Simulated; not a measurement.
# Al2S8P2In, r2SCAN: a self-consistent calculation at fixed positions

Program: an electronic-structure code (development build), plane waves with its own PAW datasets. The cell is a crystal's, with a point defect. It was generated, and needn't be a real material.

## Input

Lengths are in Å, energies in eV and positions fractional. Keys for the starting density, mixing and convergence are left out.

```yaml
crystal:
  lattice:
    - [5.663989, -0.00583, -0.045071]
    - [-0.005892, 5.854867, 0.005749]
    - [-0.072709, 0.009176, 9.022244]
  atoms:
    - { symbol: Al, position: [0.499414, 0.980363, 0.491264] }
    - { symbol: S, position: [0.192838, 0.270633, 0.116433] }
    - { symbol: S, position: [0.83074, 0.723445, 0.125069] }
    - { symbol: S, position: [0.213111, 0.727601, 0.885385] }
    - { symbol: S, position: [0.800202, 0.241248, 0.875476] }
    - { symbol: Al, position: [0.978466, 0.999647, 0.00338] }
    - { symbol: S, position: [0.718023, 0.813038, 0.638403] }
    - { symbol: S, position: [0.246639, 0.18496, 0.628936] }
    - { symbol: S, position: [0.736558, 0.217239, 0.366409] }
    - { symbol: S, position: [0.25084, 0.794852, 0.36396] }
    - { symbol: P, position: [0.99902, 0.513915, 0.997898] }
    - { symbol: P, position: [0.987293, 0.993694, 0.496444] }
    - { symbol: In, position: [0.83466, 0.358718, 0.627804] }
kpoints:
  mp_grid: { grid: [3, 3, 2], shift: [0.0, 0.0, 0.0] }
magnetization:
  spin_polarized: false
scf:
  occupations: { method: fermi_dirac, width: 0.0106 }
  lower_state_search: "off"
hamiltonian:
  pseudopotentials: { kind: paw }
  xc: r2scan
basis:
  ecutwfc: 500
```

## Result

- Free energy: -15460.3856 eV per cell, -1189.2604 eV per atom (its zero depends on the PAW datasets)
- Energy extrapolated to zero smearing: -15460.3841 eV per cell
- Valence electrons: 77
- k-points at the start of the run: 10
- Spin: not polarised

Electrons near each atom are the smooth valence density's integral over a sphere (radii in Å: Al 1.40, S 1.32, P 1.39, In 1.40). The spheres may overlap, only waves up to 11 Å⁻¹ are summed, and the values aren't ionic charges.

| Atom | Electrons |
|---|---|
| Al 1 | 3.07 |
| S 2 | 5.49 |
| S 3 | 5.68 |
| S 4 | 5.49 |
| S 5 | 5.64 |
| Al 6 | 2.83 |
| S 7 | 5.53 |
| S 8 | 5.51 |
| S 9 | 5.44 |
| S 10 | 5.44 |
| P 11 | 5.56 |
| P 12 | 4.89 |
| In 13 | 11.61 |

Long-wave Fourier components of the smooth valence density, as its integral over the cell times exp(-iG·r), in electrons:

| h k l | d, Å | Re | Im |
|---|---|---|---|
| 0 0 1 | 9.021 | -7.04 | 8.24 |
| 0 1 0 | 5.855 | 1.12 | -7.88 |
| 1 0 0 | 5.663 | 17.8 | 9.07 |
| 0 1 1 | 4.916 | -1.12 | 2.52 |
| 0 1 -1 | 4.907 | -12.8 | 8.84 |
| 1 0 -1 | 4.832 | 11.1 | -8.98 |
| 1 0 1 | 4.762 | -2.16 | -3.94 |
| 0 0 2 | 4.511 | 7.57 | -9.53 |
| 1 -1 0 | 4.075 | -10.9 | -0.63 |
| 1 1 0 | 4.067 | 3.38 | -8.18 |
| 1 -1 -1 | 3.732 | 4.11 | 6.01 |
| 1 1 -1 | 3.721 | -11.6 | 5.73 |
| 1 -1 1 | 3.696 | 1.86 | -4.25 |
| 1 1 1 | 3.693 | 1.38 | 8.27 |

This state isn't known to be the ground state.
